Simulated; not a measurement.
# S, r2SCAN: a self-consistent calculation at fixed positions

Program: an electronic-structure code (development build), plane waves with its own PAW datasets. The system is an isolated atom, molecule or cluster in a periodic box.

## Input

Lengths are in Å, energies in eV and positions fractional. Keys for the starting density, mixing and convergence are left out.

```yaml
crystal:
  lattice:
    - [9.849919, 0.0, 0.0]
    - [0.0, 10.783158, 0.0]
    - [0.0, 0.0, 10.681022]
  atoms:
    - { symbol: S, position: [0.332357, 0.288783, 0.41051] }
kpoints:
  mp_grid: { grid: [1, 1, 1], shift: [0.0, 0.0, 0.0] }
magnetization:
  spin_polarized: false
scf:
  occupations: { method: fermi_dirac }
  lower_state_search: "off"
hamiltonian:
  pseudopotentials: { kind: paw }
  xc: r2scan
basis:
  ecutwfc: 500
```

## Result

- Free energy: -901.7074 eV per cell, -901.7074 eV per atom (its zero depends on the PAW datasets)
- Energy extrapolated to zero smearing: -901.5165 eV per cell
- Valence electrons: 6
- k-points at the start of the run: 1
- Spin: not polarised

Electrons near each atom are the smooth valence density's integral over a sphere (radii in Å: S 1.32). The spheres may overlap, only waves up to 11 Å⁻¹ are summed, and the values aren't ionic charges.

| Atom | Electrons |
|---|---|
| S 1 | 4.69 |

Long-wave Fourier components of the smooth valence density, as its integral over the cell times exp(-iG·r), in electrons:

| h k l | d, Å | Re | Im |
|---|---|---|---|
| 0 1 0 | 10.783 | -1.35 | -5.42 |
| 0 0 1 | 10.681 | -4.72 | -2.97 |
| 1 0 0 | 9.850 | -2.72 | -4.79 |
| 0 1 1 | 7.588 | -1.63 | 4.94 |
| 0 1 -1 | 7.588 | 3.75 | 3.60 |
| 1 1 0 | 7.272 | -3.72 | 3.54 |
| 1 -1 0 | 7.272 | 4.94 | -1.39 |
| 1 0 1 | 7.241 | -0.23 | 5.12 |
| 1 0 -1 | 7.241 | 4.52 | 2.42 |
| 1 1 1 | 6.011 | 4.69 | -0.94 |
| 1 1 -1 | 6.011 | 1.17 | -4.63 |
| 1 -1 1 | 6.011 | -4.58 | -1.36 |
| 1 -1 -1 | 6.011 | -3.20 | 3.55 |
| 0 2 0 | 5.392 | -4.00 | 2.12 |

This state isn't known to be the ground state.
